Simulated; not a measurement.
# Ag4SrAs2, PBE: a self-consistent calculation at fixed positions

Program: an electronic-structure code (development build), plane waves with its own PAW datasets. The cell is a known structure type with other elements put in, then strained and with its atoms displaced. It was generated, and needn't be a real material.

## Input

Lengths are in Å, energies in eV and positions fractional. Keys for the starting density, mixing and convergence are left out.

```yaml
crystal:
  lattice:
    - [2.163824, 3.807131, 0.005728]
    - [-2.174101, 3.813064, -0.005589]
    - [0.025231, -2.53991, 8.54979]
  atoms:
    - { symbol: Ag, position: [0.143212, 0.139197, 0.439967] }
    - { symbol: Ag, position: [0.841169, 0.811651, 0.564766] }
    - { symbol: Ag, position: [0.43437, 0.42521, 0.33533] }
    - { symbol: Ag, position: [0.507589, 0.554205, 0.663312] }
    - { symbol: Sr, position: [0.030475, 0.995971, 0.00414] }
    - { symbol: As, position: [0.203356, 0.244853, 0.746663] }
    - { symbol: As, position: [0.746675, 0.70093, 0.258833] }
kpoints:
  mp_grid: { grid: [5, 5, 2], shift: [0.0, 0.0, 0.0] }
magnetization:
  spin_polarized: false
scf:
  occupations: { method: cold, width: 0.0106 }
  lower_state_search: "off"
hamiltonian:
  pseudopotentials: { kind: paw }
  xc: pbe
basis:
  ecutwfc: 420
```

## Result

- Free energy: -43619.4162 eV per cell, -6231.3452 eV per atom (its zero depends on the PAW datasets)
- Energy extrapolated to zero smearing: -43619.4162 eV per cell
- Valence electrons: 116
- k-points at the start of the run: 26
- Spin: not polarised

Electrons near each atom are the smooth valence density's integral over a sphere (radii in Å: Ag 1.40, Sr 1.40, As 1.40). The spheres may overlap, only waves up to 11 Å⁻¹ are summed, and the values aren't ionic charges.

| Atom | Electrons |
|---|---|
| Ag 1 | 18.31 |
| Ag 2 | 18.32 |
| Ag 3 | 18.32 |
| Ag 4 | 18.32 |
| Sr 5 | 8.00 |
| As 6 | 14.15 |
| As 7 | 14.19 |

Long-wave Fourier components of the smooth valence density, as its integral over the cell times exp(-iG·r), in electrons:

| h k l | d, Å | Re | Im |
|---|---|---|---|
| 0 0 1 | 8.550 | -43.9 | 0.20 |
| 0 0 2 | 4.275 | -10.6 | -0.27 |
| 1 1 -1 | 3.769 | 0.91 | -2.45 |
| 0 1 0 | 3.732 | -9.15 | 0.18 |
| 1 0 0 | 3.728 | -2.13 | -4.90 |
| 1 1 0 | 3.652 | -4.62 | -4.89 |
| 0 1 -1 | 3.625 | 2.61 | -3.18 |
| 1 0 -1 | 3.608 | -3.51 | -1.72 |
| 1 1 -2 | 3.275 | 4.44 | 2.10 |
| 1 0 1 | 3.253 | 11.0 | 2.56 |
| 0 1 1 | 3.246 | 8.17 | 0.46 |
| 1 1 1 | 3.059 | 8.00 | -0.04 |
| 0 1 -2 | 3.047 | 4.93 | 0.21 |
| 1 0 -2 | 3.029 | 5.70 | -0.10 |

This state isn't known to be the ground state.
